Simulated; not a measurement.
# La2Os4, r2SCAN: a self-consistent calculation at fixed positions

Program: an electronic-structure code (development build), plane waves with its own PAW datasets. The cell is strained, with displaced atoms. It was generated, and needn't be a real material.

## Input

Lengths are in Å, energies in eV and positions fractional. Keys for the starting density, mixing and convergence are left out.

```yaml
crystal:
  lattice:
    - [0.036874, 3.865195, 3.864082]
    - [3.853939, 0.055034, 3.845922]
    - [3.872239, 3.865336, 0.036733]
  atoms:
    - { symbol: La, position: [0.018024, 0.041406, 0.005374] }
    - { symbol: La, position: [0.239492, 0.314311, 0.27562] }
    - { symbol: Os, position: [0.68581, 0.626307, 0.6302] }
    - { symbol: Os, position: [0.179738, 0.602376, 0.697475] }
    - { symbol: Os, position: [0.628755, 0.658645, 0.123558] }
    - { symbol: Os, position: [0.619031, 0.123542, 0.618247] }
kpoints:
  mp_grid: { grid: [4, 4, 4], shift: [0.0, 0.5, 0.0] }
magnetization:
  spin_polarized: false
scf:
  occupations: { method: fermi_dirac }
  lower_state_search: "off"
hamiltonian:
  pseudopotentials: { kind: paw }
  xc: r2scan
basis:
  ecutwfc: 500
```

## Result

- Free energy: -58119.0878 eV per cell, -9686.5146 eV per atom (its zero depends on the PAW datasets)
- Energy extrapolated to zero smearing: -58118.9871 eV per cell
- Valence electrons: 86
- k-points at the start of the run: 32
- Spin: not polarised

Electrons near each atom are the smooth valence density's integral over a sphere (radii in Å: La 1.40, Os 1.40). The spheres may overlap, only waves up to 11 Å⁻¹ are summed, and the values aren't ionic charges.

| Atom | Electrons |
|---|---|
| La 1 | 8.48 |
| La 2 | 8.52 |
| Os 3 | 15.06 |
| Os 4 | 15.03 |
| Os 5 | 14.97 |
| Os 6 | 15.07 |

Long-wave Fourier components of the smooth valence density, as its integral over the cell times exp(-iG·r), in electrons:

| h k l | d, Å | Re | Im |
|---|---|---|---|
| 1 1 1 | 4.483 | -9.52 | -9.91 |
| 0 0 1 | 4.426 | -6.96 | 13.3 |
| 1 0 0 | 4.426 | -9.86 | 9.91 |
| 0 1 0 | 4.398 | -12.4 | 9.83 |
| 0 1 1 | 3.844 | -1.61 | 1.71 |
| 1 0 1 | 3.837 | 4.57 | -2.71 |
| 1 1 0 | 3.836 | -5.28 | 0.73 |
| 1 1 2 | 2.736 | 1.95 | -4.36 |
| 2 1 1 | 2.732 | 11.9 | 8.88 |
| 1 2 1 | 2.722 | 3.48 | -9.51 |
| 1 0 -1 | 2.709 | 5.87 | -2.91 |
| 1 -1 0 | 2.697 | 6.23 | 4.12 |
| 0 1 -1 | 2.694 | 4.96 | 5.24 |
| 2 1 2 | 2.333 | -5.73 | -16.8 |

This state isn't known to be the ground state.
